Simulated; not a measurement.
# ScRh3Pd, PBE with spin-orbit coupling: a self-consistent calculation at fixed positions

Program: an electronic-structure code (development build), plane waves with its own PAW datasets. The cell is a known structure type with other elements put in, at an estimated volume. It was generated, and needn't be a real material.

## Input

Lengths are in Å, energies in eV and positions fractional. Keys for the starting density, mixing and convergence are left out.

```yaml
crystal:
  lattice:
    - [4.27853995, 0.0, 0.0]
    - [0.0, 4.27853995, 0.0]
    - [0.0, 0.0, 4.27853995]
  atoms:
    - { symbol: Sc, position: [0.0, 0.0, 0.0] }
    - { symbol: Rh, position: [0.0, 0.5, 0.5], spin: 1, spin_axis: [0.0, 0.0, 1.0] }
    - { symbol: Rh, position: [0.5, 0.0, 0.5], spin: 1, spin_axis: [0.0, 0.0, 1.0] }
    - { symbol: Rh, position: [0.5, 0.5, 0.0], spin: 1, spin_axis: [0.0, 0.0, 1.0] }
    - { symbol: Pd, position: [0.5, 0.5, 0.5], spin: 1, spin_axis: [0.0, 0.0, 1.0] }
kpoints:
  mp_grid: { grid: [4, 4, 4], shift: [0.5, 0.5, 0.5] }
magnetization:
  noncollinear: true
  spin_orbit: true
scf:
  occupations: { method: fermi_dirac }
hamiltonian:
  pseudopotentials: { kind: paw_fr }
  xc: pbe
basis:
  ecutwfc: 420
```

## Result

- Free energy: -28316.2521 eV per cell, -5663.2504 eV per atom (its zero depends on the PAW datasets)
- Energy extrapolated to zero smearing: -28316.1198 eV per cell
- Valence electrons: 80
- k-points at the start of the run: 6
- Spin: spinor wavefunctions, with every site's spin moment under 0.01 μB

Electrons near each atom are the smooth valence density's integral over a sphere (radii in Å: Sc 1.40, Rh 1.40, Pd 1.40). The spheres may overlap, only waves up to 11 Å⁻¹ are summed, and the values aren't ionic charges.

| Atom | Electrons |
|---|---|
| Sc 1 | 9.39 |
| Rh 2 | 16.92 |
| Rh 3 | 16.92 |
| Rh 4 | 16.92 |
| Pd 5 | 19.64 |

Long-wave Fourier components of the smooth valence density, as its integral over the cell times exp(-iG·r), in electrons:

| h k l | d, Å | Re | Im |
|---|---|---|---|
| 0 0 1 | 4.279 | -19.7 | 0.00 |
| 0 1 0 | 4.279 | -19.7 | 0.00 |
| 1 0 0 | 4.279 | -19.7 | 0.00 |
| 0 1 1 | 3.025 | 7.10 | 0.00 |
| 0 1 -1 | 3.025 | 7.10 | 0.00 |
| 1 0 1 | 3.025 | 7.10 | 0.00 |
| 1 0 -1 | 3.025 | 7.10 | 0.00 |
| 1 1 0 | 3.025 | 7.10 | 0.00 |
| 1 -1 0 | 3.025 | 7.10 | 0.00 |
| 1 1 1 | 2.470 | 22.1 | 0.00 |
| 1 1 -1 | 2.470 | 22.1 | 0.00 |
| 1 -1 1 | 2.470 | 22.1 | 0.00 |
| 1 -1 -1 | 2.470 | 22.1 | 0.00 |
| 0 0 2 | 2.139 | 34.7 | 0.00 |

This state isn't known to be the ground state.
